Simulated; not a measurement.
# F6Br2, a composed functional: a self-consistent calculation at fixed positions

Program: an electronic-structure code (development build), plane waves with its own PAW datasets. The cell is a slab in vacuum. It was generated, and needn't be a real material.

## Input

Lengths are in Å, energies in eV and positions fractional. Keys for the starting density, mixing and convergence are left out.

```yaml
crystal:
  lattice:
    - [7.946714, 0.0, 0.0]
    - [-1.743117, 4.954747, 0.0]
    - [0.0, 0.0, 15.326273]
  atoms:
    - { symbol: F, position: [0.891053, 0.29472, 0.085601] }
    - { symbol: F, position: [0.400892, 0.044361, 0.092019] }
    - { symbol: F, position: [0.699072, 0.703513, 0.068232] }
    - { symbol: F, position: [0.253483, 0.429995, 0.005627] }
    - { symbol: F, position: [0.492959, 0.546566, 0.176703] }
    - { symbol: F, position: [0.108758, 0.873329, 0.067611] }
    - { symbol: Br, position: [0.719019, 0.668953, 0.1961] }
    - { symbol: Br, position: [0.233372, 0.931691, 0.158115] }
kpoints:
  mp_grid: { grid: [3, 4, 1], shift: [0.5, 0.5, 0.0] }
magnetization:
  spin_polarized: false
scf:
  occupations: { method: fermi_dirac }
  lower_state_search: "off"
hamiltonian:
  pseudopotentials: { kind: paw }
  xc: { exchange: r2scan, correlation: pbe }
basis:
  ecutwfc: 500
```

## Result

- Free energy: -10424.0495 eV per cell, -1303.0062 eV per atom (its zero depends on the PAW datasets)
- Energy extrapolated to zero smearing: -10423.8460 eV per cell
- Valence electrons: 56
- k-points at the start of the run: 6
- Spin: not polarised

Electrons near each atom are the smooth valence density's integral over a sphere (radii in Å: F 0.96, Br 1.40). The spheres may overlap, only waves up to 11 Å⁻¹ are summed, and the values aren't ionic charges.

| Atom | Electrons |
|---|---|
| F 1 | 6.48 |
| F 2 | 6.79 |
| F 3 | 6.55 |
| F 4 | 6.46 |
| F 5 | 6.74 |
| F 6 | 6.72 |
| Br 7 | 6.46 |
| Br 8 | 7.48 |

Long-wave Fourier components of the smooth valence density, as its integral over the cell times exp(-iG·r), in electrons:

| h k l | d, Å | Re | Im |
|---|---|---|---|
| 0 0 1 | 15.326 | 40.6 | -31.1 |
| 0 0 2 | 7.663 | 10.9 | -37.2 |
| 1 0 0 | 7.496 | -4.42 | -4.37 |
| 1 0 1 | 6.734 | 0.93 | -0.08 |
| 1 0 -1 | 6.734 | -1.53 | -11.1 |
| 1 0 2 | 5.359 | 6.51 | -3.15 |
| 1 0 -2 | 5.359 | 6.76 | -9.73 |
| 0 0 3 | 5.109 | -6.28 | -22.8 |
| 1 -1 0 | 4.959 | 9.62 | -4.98 |
| 0 1 0 | 4.955 | -3.44 | 7.55 |
| 1 -1 1 | 4.718 | -1.27 | -8.79 |
| 1 -1 -1 | 4.718 | 10.5 | 3.94 |
| 0 1 1 | 4.715 | 5.65 | 4.15 |
| 0 1 -1 | 4.715 | -8.26 | 2.12 |

This state isn't known to be the ground state.
